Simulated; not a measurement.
# Si2Cr2, r2SCAN: a self-consistent calculation at fixed positions

Program: an electronic-structure code (development build), plane waves with its own PAW datasets. The cell is a crystal's, with a point defect. It was generated, and needn't be a real material.

## Input

Lengths are in Å, energies in eV and positions fractional. Keys for the starting density, mixing and convergence are left out.

```yaml
crystal:
  lattice:
    - [0.009686, 3.905656, -0.007431]
    - [3.917284, 0.009686, 0.018363]
    - [1.938473, 1.967793, -5.248044]
  atoms:
    - { symbol: Si, position: [0.389562, 0.377898, 0.236579] }
    - { symbol: Si, position: [0.612349, 0.608126, 0.770565] }
    - { symbol: Cr, position: [0.741022, 0.261719, 0.492475] }
    - { symbol: Cr, position: [0.232523, 0.736708, 0.513343] }
kpoints:
  mp_grid: { grid: [5, 5, 4], shift: [0.0, 0.5, 0.0] }
magnetization:
  spin_polarized: false
scf:
  occupations: { method: cold, width: 0.0284 }
  lower_state_search: "off"
hamiltonian:
  pseudopotentials: { kind: paw }
  xc: r2scan
basis:
  ecutwfc: 500
```

## Result

- Free energy: -8039.9384 eV per cell, -2009.9846 eV per atom (its zero depends on the PAW datasets)
- Energy extrapolated to zero smearing: -8039.9383 eV per cell
- Valence electrons: 36
- k-points at the start of the run: 51
- Spin: not polarised

Electrons near each atom are the smooth valence density's integral over a sphere (radii in Å: Si 1.40, Cr 1.40). The spheres may overlap, only waves up to 11 Å⁻¹ are summed, and the values aren't ionic charges.

| Atom | Electrons |
|---|---|
| Si 1 | 3.57 |
| Si 2 | 3.56 |
| Cr 3 | 13.49 |
| Cr 4 | 13.48 |

Long-wave Fourier components of the smooth valence density, as the integral over the cell of the density times exp(-iG·r), in electrons:

| h k l | d, Å | Re | Im |
|---|---|---|---|
| 0 0 1 | 5.253 | -23.5 | 0.43 |
| 0 1 0 | 3.682 | -4.15 | -0.12 |
| 1 0 1 | 3.666 | -1.52 | 0.13 |
| 0 1 1 | 3.659 | -2.10 | -0.06 |
| 1 0 0 | 3.656 | -1.93 | 0.07 |
| 1 1 1 | 2.773 | -15.8 | -1.22 |
| 1 -1 0 | 2.759 | -15.8 | -1.48 |
| 0 0 2 | 2.627 | 15.5 | -0.56 |
| 0 1 -1 | 2.623 | 3.41 | 0.13 |
| 1 0 2 | 2.612 | -0.78 | -0.16 |
| 1 0 -1 | 2.602 | -0.62 | -0.17 |
| 0 1 2 | 2.599 | 1.80 | -0.02 |
| 1 1 0 | 2.456 | 15.9 | 1.41 |
| 1 -1 1 | 2.452 | 15.9 | 0.96 |

This state isn't known to be the ground state. Spin polarisation was switched off, and a magnetic state may lie much lower.
